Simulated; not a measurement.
# GaTiFe2, ωPBEh: a self-consistent calculation at fixed positions

Program: an electronic-structure code (development build), plane waves with its own PAW datasets. The cell matches entry 1524873 of the Crystallography Open Database, at 1.008 times its volume per atom.

## Input

Lengths are in Å, energies in eV and positions fractional. Keys for the starting density, mixing and convergence are left out.

```yaml
crystal:
  lattice:
    - [0.0, 2.935157, 2.935157]
    - [2.935157, 0.0, 2.935157]
    - [2.935157, 2.935157, 0.0]
  atoms:
    - { symbol: Ga, position: [0.0, 0.0, 0.0] }
    - { symbol: Ti, position: [0.5, 0.5, 0.5], spin: 1.0 }
    - { symbol: Fe, position: [0.25, 0.25, 0.25], spin: 4.0 }
    - { symbol: Fe, position: [0.75, 0.75, 0.75], spin: 4.0 }
kpoints:
  mp_grid: { grid: [5, 5, 5], shift: [0, 0, 0] }
magnetization:
  spin_polarized: true
scf:
  occupations: { method: fermi_dirac }
hamiltonian:
  pseudopotentials: { kind: paw }
  xc: wpbeh
basis:
  ecutwfc: 420
```

## Result

- Free energy: -15243.3180 eV per cell, -3810.8295 eV per atom (its zero depends on the PAW datasets)
- Energy extrapolated to zero smearing: -15243.2859 eV per cell
- Valence electrons: 57
- k-points at the start of the run: 10
- Spin: collinear
- Total spin moment of the cell: about 3.8 μB

Electrons near each atom are the smooth valence density's integral over a sphere (radii in Å: Ga 1.40, Ti 1.40, Fe 1.40). The spheres may overlap, only waves up to 11 Å⁻¹ are summed, and the values aren't ionic charges. The spin moments are the program's own, from other spheres that don't overlap.

| Atom | Electrons | Spin moment, μB |
|---|---|---|
| Ga 1 | 12.62 | -0.05 |
| Ti 2 | 11.38 | -1.08 |
| Fe 3 | 16.00 | 2.75 |
| Fe 4 | 16.00 | 2.75 |

Long-wave Fourier components of the smooth valence density, as the integral over the cell of the density times exp(-iG·r), in electrons:

| h k l | d, Å | Re | Im |
|---|---|---|---|
| 0 0 1 | 3.389 | 1.72 | 0.00 |
| 0 1 0 | 3.389 | 1.70 | 0.00 |
| 1 0 0 | 3.389 | 1.70 | 0.00 |
| 1 1 1 | 3.389 | 1.70 | 0.00 |
| 0 1 1 | 2.935 | -6.40 | 0.00 |
| 1 0 1 | 2.935 | -6.40 | 0.00 |
| 1 1 0 | 2.935 | -6.40 | 0.00 |
| 0 1 -1 | 2.075 | 29.4 | 0.00 |
| 1 0 -1 | 2.075 | 29.4 | 0.00 |
| 1 1 2 | 2.075 | 29.4 | 0.00 |
| 1 2 1 | 2.075 | 29.5 | 0.00 |
| 1 -1 0 | 2.075 | 29.5 | 0.00 |
| 2 1 1 | 2.075 | 29.5 | 0.00 |
| 0 1 2 | 1.770 | 2.23 | 0.00 |

This state isn't known to be the ground state.
